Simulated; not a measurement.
# WCl6, PBEsol: a self-consistent calculation at fixed positions

Program: an electronic-structure code (development build), plane waves with its own PAW datasets. The cell matches entry 1537510 of the Crystallography Open Database, at 0.992 times its volume per atom.

## Input

Lengths are in Å, energies in eV and positions fractional. Keys for the starting density, mixing and convergence are left out.

```yaml
crystal:
  lattice:
    - [3.036253, 5.258942, 0.0]
    - [-3.036253, 5.258942, 0.0]
    - [-3.036253, 1.752977, 5.545849]
  atoms:
    - { symbol: W, position: [0.0, 0.0, 0.0] }
    - { symbol: Cl, position: [0.375, 0.84, 0.24] }
    - { symbol: Cl, position: [0.785, 0.135, 0.24] }
    - { symbol: Cl, position: [0.08, 0.545, 0.24] }
    - { symbol: Cl, position: [0.625, 0.16, 0.76] }
    - { symbol: Cl, position: [0.215, 0.865, 0.76] }
    - { symbol: Cl, position: [0.92, 0.455, 0.76] }
kpoints:
  mp_grid: { grid: [4, 4, 3], shift: [0.0, 0.0, 0.5] }
magnetization:
  spin_polarized: false
scf:
  occupations: { method: cold, width: 0.0321 }
  lower_state_search: "off"
hamiltonian:
  pseudopotentials: { kind: paw }
  xc: pbesol
basis:
  ecutwfc: 420
```

## Result

- Free energy: -16627.0778 eV per cell, -2375.2968 eV per atom (its zero depends on the PAW datasets)
- Energy extrapolated to zero smearing: -16627.0778 eV per cell
- Valence electrons: 56
- k-points at the start of the run: 26
- Spin: not polarised

Electrons near each atom are the smooth valence density's integral over a sphere (radii in Å: W 1.40, Cl 1.28). The spheres may overlap, only waves up to 11 Å⁻¹ are summed, and the values aren't ionic charges.

| Atom | Electrons |
|---|---|
| W 1 | 12.93 |
| Cl 2 | 6.27 |
| Cl 3 | 6.27 |
| Cl 4 | 6.27 |
| Cl 5 | 6.27 |
| Cl 6 | 6.27 |
| Cl 7 | 6.27 |

Long-wave Fourier components of the smooth valence density, as its integral over the cell times exp(-iG·r), in electrons:

| h k l | d, Å | Re | Im |
|---|---|---|---|
| 0 0 1 | 5.546 | 13.3 | 0.00 |
| 1 0 0 | 5.014 | 14.8 | 0.00 |
| 1 1 0 | 5.014 | 14.8 | 0.00 |
| 0 1 1 | 5.014 | 14.8 | 0.00 |
| 1 1 1 | 4.445 | 12.3 | 0.00 |
| 0 1 0 | 4.445 | 12.3 | 0.00 |
| 1 0 -1 | 4.445 | 12.3 | 0.00 |
| 1 0 1 | 3.262 | 6.26 | 0.00 |
| 0 1 2 | 3.262 | 6.26 | 0.00 |
| 1 1 -1 | 3.262 | 6.26 | 0.00 |
| 2 1 0 | 3.036 | -2.58 | 0.00 |
| 1 2 1 | 3.036 | -2.58 | 0.00 |
| 1 -1 -1 | 3.036 | -2.58 | 0.00 |
| 0 1 -1 | 2.812 | 4.28 | 0.00 |

This state isn't known to be the ground state.
